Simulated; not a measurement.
# Os2Sb4, r2SCAN: a self-consistent calculation at fixed positions

Program: an electronic-structure code (development build), plane waves with its own PAW datasets. The cell is a known structure type with other elements put in, then strained and with its atoms displaced. It was generated, and needn't be a real material.

## Input

Lengths are in Å, energies in eV and positions fractional. Keys for the starting density, mixing and convergence are left out.

```yaml
crystal:
  lattice:
    - [5.662641, 0.003414, -0.001467]
    - [0.00395, 6.571962, -0.001385]
    - [-0.000839, -0.000685, 3.233934]
  atoms:
    - { symbol: Os, position: [0.020311, 0.014532, 0.098315] }
    - { symbol: Os, position: [0.495177, 0.483413, 0.522408] }
    - { symbol: Sb, position: [0.179337, 0.369241, 0.988822] }
    - { symbol: Sb, position: [0.835964, 0.622407, 0.024191] }
    - { symbol: Sb, position: [0.710726, 0.11839, 0.592035] }
    - { symbol: Sb, position: [0.324991, 0.863605, 0.491492] }
kpoints:
  mp_grid: { grid: [3, 3, 6], shift: [0.0, 0.0, 0.0] }
magnetization:
  spin_polarized: false
scf:
  occupations: { method: fermi_dirac }
  lower_state_search: "off"
hamiltonian:
  pseudopotentials: { kind: paw }
  xc: r2scan
basis:
  ecutwfc: 500
```

## Result

- Free energy: -48789.9281 eV per cell, -8131.6547 eV per atom (its zero depends on the PAW datasets)
- Energy extrapolated to zero smearing: -48789.9186 eV per cell
- Valence electrons: 92
- k-points at the start of the run: 28
- Spin: not polarised

Electrons near each atom are the smooth valence density's integral over a sphere (radii in Å: Os 1.40, Sb 1.40). The spheres may overlap, only waves up to 11 Å⁻¹ are summed, and the values aren't ionic charges.

| Atom | Electrons |
|---|---|
| Os 1 | 15.38 |
| Os 2 | 15.11 |
| Sb 3 | 13.59 |
| Sb 4 | 13.35 |
| Sb 5 | 13.49 |
| Sb 6 | 13.45 |

Long-wave Fourier components of the smooth valence density, as its integral over the cell times exp(-iG·r), in electrons:

| h k l | d, Å | Re | Im |
|---|---|---|---|
| 0 1 0 | 6.572 | -0.09 | -2.24 |
| 1 0 0 | 5.663 | 2.95 | -1.73 |
| 1 1 0 | 4.292 | 11.7 | -1.03 |
| 1 -1 0 | 4.287 | 10.5 | 1.65 |
| 0 2 0 | 3.286 | 18.5 | 0.12 |
| 0 0 1 | 3.234 | -0.33 | -0.52 |
| 0 1 -1 | 2.902 | -11.6 | 0.95 |
| 0 1 1 | 2.901 | -2.54 | -4.45 |
| 1 2 0 | 2.844 | 30.5 | -4.60 |
| 1 -2 0 | 2.841 | -30.0 | 6.98 |
| 2 0 0 | 2.831 | -4.89 | 2.11 |
| 1 0 -1 | 2.809 | 32.8 | 7.13 |
| 1 0 1 | 2.808 | 25.1 | -7.95 |
| 2 1 0 | 2.601 | -18.9 | -1.06 |

This state isn't known to be the ground state.
